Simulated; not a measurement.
# Nb2NiMoO6, r2SCAN0: a self-consistent calculation at fixed positions

Program: an electronic-structure code (development build), plane waves with its own PAW datasets. The cell is a known structure type with other elements put in, at an estimated volume. It was generated, and needn't be a real material.

## Input

Lengths are in Å, energies in eV and positions fractional. Keys for the starting density, mixing and convergence are left out.

```yaml
crystal:
  lattice:
    - [0.0, 3.604924, 3.604924]
    - [3.604924, 0.0, 3.604924]
    - [3.604924, 3.604924, 0.0]
  atoms:
    - { symbol: Nb, position: [0.25, 0.25, 0.25] }
    - { symbol: Nb, position: [0.75, 0.75, 0.75] }
    - { symbol: Ni, position: [0.0, 0.0, 0.0] }
    - { symbol: Mo, position: [0.5, 0.5, 0.5] }
    - { symbol: O, position: [0.7395, 0.2605, 0.2605] }
    - { symbol: O, position: [0.2605, 0.7395, 0.2605] }
    - { symbol: O, position: [0.2605, 0.7395, 0.7395] }
    - { symbol: O, position: [0.7395, 0.2605, 0.7395] }
    - { symbol: O, position: [0.2605, 0.2605, 0.7395] }
    - { symbol: O, position: [0.7395, 0.7395, 0.2605] }
kpoints:
  mp_grid: { grid: [3, 3, 3], shift: [0, 0, 0] }
magnetization:
  spin_polarized: false
scf:
  occupations: { method: fermi_dirac, width: 0.069 }
hamiltonian:
  pseudopotentials: { kind: paw }
  xc: r2scan0
basis:
  ecutwfc: 500
```

## Result

The hybrid ran on the mesh above. Its free energy and density were then corrected to a 4×4×4 mesh, by adding the change that an r2SCAN run showed between the two meshes.

- Free energy: -23329.9270 eV per cell, -2332.9927 eV per atom (its zero depends on the PAW datasets)
- Valence electrons: 94
- k-points at the start of the run: 4
- Spin: not polarised

Electrons near each atom are the smooth valence density's integral over a sphere (radii in Å: Nb 1.40, Ni 1.38, Mo 1.40, O 0.95). The spheres may overlap, only waves up to 11 Å⁻¹ are summed, and the values aren't ionic charges.

| Atom | Electrons |
|---|---|
| Nb 1 | 11.01 |
| Nb 2 | 11.01 |
| Ni 3 | 19.26 |
| Mo 4 | 16.82 |
| O 5 | 6.01 |
| O 6 | 6.01 |
| O 7 | 6.01 |
| O 8 | 6.01 |
| O 9 | 6.01 |
| O 10 | 6.01 |

Long-wave Fourier components of the smooth valence density, as its integral over the cell times exp(-iG·r), in electrons:

| h k l | d, Å | Re | Im |
|---|---|---|---|
| 0 1 0 | 4.163 | 3.38 | 0.00 |
| 1 0 0 | 4.163 | 3.38 | 0.00 |
| 0 0 1 | 4.163 | 3.38 | 0.00 |
| 1 1 1 | 4.163 | 3.38 | 0.00 |
| 0 1 1 | 3.605 | 17.4 | 0.00 |
| 1 0 1 | 3.605 | 17.4 | 0.00 |
| 1 1 0 | 3.605 | 17.4 | 0.00 |
| 0 1 -1 | 2.549 | 21.9 | 0.00 |
| 1 0 -1 | 2.549 | 21.9 | 0.00 |
| 1 -1 0 | 2.549 | 21.9 | 0.00 |
| 1 2 1 | 2.549 | 21.9 | 0.00 |
| 2 1 1 | 2.549 | 21.9 | 0.00 |
| 1 1 2 | 2.549 | 21.9 | 0.00 |
| 0 1 2 | 2.174 | 6.67 | 0.00 |

This state isn't known to be the ground state.
